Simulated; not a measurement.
# Cd2Ca2Ir2, LDA: a self-consistent calculation at fixed positions

Program: an electronic-structure code (development build), plane waves with its own PAW datasets. The cell is a known structure type with other elements put in, at an estimated volume. It was generated, and needn't be a real material.

## Input

Lengths are in Å, energies in eV and positions fractional. Keys for the starting density, mixing and convergence are left out.

```yaml
crystal:
  lattice:
    - [4.481355, 0.0, 0.0]
    - [-2.240677, 3.880968, 0.0]
    - [0.0, 0.0, 6.725227]
  atoms:
    - { symbol: Cd, position: [0.3333, 0.6667, 0.25] }
    - { symbol: Cd, position: [0.6666, 0.3333, 0.75] }
    - { symbol: Ca, position: [0.0, 0.0, 0.0] }
    - { symbol: Ca, position: [0.0, 0.0, 0.5] }
    - { symbol: Ir, position: [0.3333, 0.6667, 0.75] }
    - { symbol: Ir, position: [0.6666, 0.3333, 0.25] }
kpoints:
  mp_grid: { grid: [5, 5, 3], shift: [0.0, 0.0, 0.5] }
magnetization:
  spin_polarized: false
scf:
  occupations: { method: fermi_dirac }
  lower_state_search: "off"
hamiltonian:
  pseudopotentials: { kind: paw }
  xc: lda
basis:
  ecutwfc: 420
```

## Result

- Free energy: -43108.1520 eV per cell, -7184.6920 eV per atom (its zero depends on the PAW datasets)
- Energy extrapolated to zero smearing: -43108.0926 eV per cell
- Valence electrons: 94
- k-points at the start of the run: 18
- Spin: not polarised

Electrons near each atom are the smooth valence density's integral over a sphere (radii in Å: Cd 1.40, Ca 1.40, Ir 1.40). The spheres may overlap, only waves up to 11 Å⁻¹ are summed, and the values aren't ionic charges.

| Atom | Electrons |
|---|---|
| Cd 1 | 19.11 |
| Cd 2 | 19.11 |
| Ca 3 | 8.64 |
| Ca 4 | 8.64 |
| Ir 5 | 16.01 |
| Ir 6 | 16.01 |

Long-wave Fourier components of the smooth valence density, as its integral over the cell times exp(-iG·r), in electrons:

| h k l | d, Å | Re | Im |
|---|---|---|---|
| 0 1 0 | 3.881 | -14.3 | 0.00 |
| 1 0 0 | 3.881 | -14.3 | -0.01 |
| 1 -1 0 | 3.881 | -14.3 | -0.01 |
| 0 0 2 | 3.363 | -38.6 | 0.00 |
| 0 1 1 | 3.361 | 5.78 | 0.00 |
| 0 1 -1 | 3.361 | -5.78 | 0.00 |
| 1 0 1 | 3.361 | -5.78 | 0.00 |
| 1 0 -1 | 3.361 | 5.78 | 0.00 |
| 1 -1 1 | 3.361 | 5.78 | 0.00 |
| 1 -1 -1 | 3.361 | -5.78 | 0.00 |
| 0 1 2 | 2.541 | 29.7 | 0.00 |
| 0 1 -2 | 2.541 | 29.7 | 0.00 |
| 1 0 2 | 2.541 | 29.7 | 0.01 |
| 1 0 -2 | 2.541 | 29.7 | 0.01 |

This state isn't known to be the ground state.
